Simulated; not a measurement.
# Nb2Ru6, PBE: a self-consistent calculation at fixed positions

Program: an electronic-structure code (development build), plane waves with its own PAW datasets. The cell is strained, with displaced atoms. It was generated, and needn't be a real material.

## Input

Lengths are in Å, energies in eV and positions fractional. Keys for the starting density, mixing and convergence are left out.

```yaml
crystal:
  lattice:
    - [3.856517, -0.024601, -3.859339]
    - [-0.017395, 3.869973, 0.007206]
    - [3.867064, -0.010189, 3.869886]
  atoms:
    - { symbol: Nb, position: [0.012012, 0.009997, 0.004863] }
    - { symbol: Nb, position: [0.500141, 0.99905, 0.50158] }
    - { symbol: Ru, position: [0.243529, 0.500009, 0.75118] }
    - { symbol: Ru, position: [0.749695, 0.501095, 0.251275] }
    - { symbol: Ru, position: [0.994234, 0.995853, 0.498048] }
    - { symbol: Ru, position: [0.499444, 0.985509, 0.9917] }
    - { symbol: Ru, position: [0.240691, 0.492222, 0.255488] }
    - { symbol: Ru, position: [0.750056, 0.484496, 0.742022] }
kpoints:
  mp_grid: { grid: [4, 5, 4], shift: [0.0, 0.0, 0.5] }
magnetization:
  spin_polarized: false
scf:
  occupations: { method: fermi_dirac }
  lower_state_search: "off"
hamiltonian:
  pseudopotentials: { kind: paw }
  xc: pbe
basis:
  ecutwfc: 420
```

## Result

- Free energy: -44377.7329 eV per cell, -5547.2166 eV per atom (its zero depends on the PAW datasets)
- Energy extrapolated to zero smearing: -44377.5889 eV per cell
- Valence electrons: 122
- k-points at the start of the run: 40
- Spin: not polarised

Electrons near each atom are the smooth valence density's integral over a sphere (radii in Å: Nb 1.40, Ru 1.40). The spheres may overlap, only waves up to 11 Å⁻¹ are summed, and the values aren't ionic charges.

| Atom | Electrons |
|---|---|
| Nb 1 | 11.64 |
| Nb 2 | 11.63 |
| Ru 3 | 15.42 |
| Ru 4 | 15.39 |
| Ru 5 | 15.45 |
| Ru 6 | 15.38 |
| Ru 7 | 15.42 |
| Ru 8 | 15.41 |

Long-wave Fourier components of the smooth valence density, as its integral over the cell times exp(-iG·r), in electrons:

| h k l | d, Å | Re | Im |
|---|---|---|---|
| 0 0 1 | 5.471 | -1.18 | 0.32 |
| 1 0 0 | 5.456 | 1.29 | -0.30 |
| 0 1 0 | 3.870 | -6.14 | -0.77 |
| 1 0 -1 | 3.865 | -6.19 | -0.21 |
| 1 0 1 | 3.862 | -6.15 | -2.80 |
| 1 -1 0 | 3.170 | -1.38 | 0.99 |
| 0 1 -1 | 3.165 | 0.29 | -0.07 |
| 0 1 1 | 3.154 | 1.29 | 0.52 |
| 1 1 0 | 3.143 | -0.61 | -1.37 |
| 1 -1 1 | 2.746 | -5.54 | -1.21 |
| 1 -1 -1 | 2.740 | -5.35 | 2.89 |
| 0 0 2 | 2.735 | -5.51 | 0.64 |
| 1 1 -1 | 2.729 | -5.44 | -2.61 |
| 2 0 0 | 2.728 | -5.51 | -2.02 |

This state isn't known to be the ground state.
